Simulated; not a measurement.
# Pb8La4, r2SCAN: a self-consistent calculation at fixed positions

Program: an electronic-structure code (development build), plane waves with its own PAW datasets. The cell is a known structure type with other elements put in, at an estimated volume. It was generated, and needn't be a real material.

## Input

Lengths are in Å, energies in eV and positions fractional. Keys for the starting density, mixing and convergence are left out.

```yaml
crystal:
  lattice:
    - [-6.087152, 0.0, 0.0]
    - [3.043576, 0.0, 10.287734]
    - [3.043576, 5.44559, 0.0]
  atoms:
    - { symbol: Pb, position: [0.04615, 0.0923, 0.25] }
    - { symbol: Pb, position: [0.20385, 0.4077, 0.25] }
    - { symbol: Pb, position: [0.95385, 0.9077, 0.75] }
    - { symbol: Pb, position: [0.79615, 0.5923, 0.75] }
    - { symbol: Pb, position: [0.4571, 0.25, 0.9142] }
    - { symbol: Pb, position: [0.7929, 0.25, 0.5858] }
    - { symbol: Pb, position: [0.5429, 0.75, 0.0858] }
    - { symbol: Pb, position: [0.2071, 0.75, 0.4142] }
    - { symbol: La, position: [0.49898, 0.99796, 0.25] }
    - { symbol: La, position: [0.75102, 0.50204, 0.25] }
    - { symbol: La, position: [0.50102, 0.00204, 0.75] }
    - { symbol: La, position: [0.24898, 0.49796, 0.75] }
kpoints:
  mp_grid: { grid: [4, 2, 4], shift: [0.0, 0.0, 0.0] }
magnetization:
  spin_polarized: false
scf:
  occupations: { method: gaussian, width: 0.0275 }
  lower_state_search: "off"
hamiltonian:
  pseudopotentials: { kind: paw }
  xc: r2scan
basis:
  ecutwfc: 500
```

## Result

- Free energy: -120425.5584 eV per cell, -10035.4632 eV per atom (its zero depends on the PAW datasets)
- Energy extrapolated to zero smearing: -120425.5560 eV per cell
- Valence electrons: 156
- k-points at the start of the run: 14
- Spin: not polarised

Electrons near each atom are the smooth valence density's integral over a sphere (radii in Å: Pb 1.40, La 1.40). The spheres may overlap, only waves up to 11 Å⁻¹ are summed, and the values aren't ionic charges.

| Atom | Electrons |
|---|---|
| Pb 1 | 12.12 |
| Pb 2 | 12.12 |
| Pb 3 | 12.12 |
| Pb 4 | 12.12 |
| Pb 5 | 12.16 |
| Pb 6 | 12.16 |
| Pb 7 | 12.16 |
| Pb 8 | 12.16 |
| La 9 | 8.48 |
| La 10 | 8.48 |
| La 11 | 8.48 |
| La 12 | 8.48 |

Long-wave Fourier components of the smooth valence density, as its integral over the cell times exp(-iG·r), in electrons:

| h k l | d, Å | Re | Im |
|---|---|---|---|
| 1 0 0 | 5.145 | -2.92 | 0.00 |
| 1 0 -1 | 5.145 | -2.92 | 0.00 |
| 1 -1 0 | 5.145 | -2.92 | 0.00 |
| 1 -1 -1 | 5.145 | 2.92 | 0.00 |
| 0 2 0 | 5.144 | 3.62 | 0.00 |
| 0 1 1 | 4.813 | -1.06 | 0.00 |
| 0 1 -1 | 4.813 | 1.06 | 0.00 |
| 1 1 0 | 4.200 | -1.45 | 0.00 |
| 1 1 -1 | 4.200 | 1.45 | 0.00 |
| 1 -2 0 | 4.200 | -1.44 | 0.00 |
| 1 -2 -1 | 4.200 | -1.44 | 0.00 |
| 1 2 0 | 3.253 | 20.7 | 0.00 |
| 1 2 -1 | 3.253 | 20.7 | 0.00 |
| 1 -3 0 | 3.253 | 20.8 | 0.00 |

This state isn't known to be the ground state.
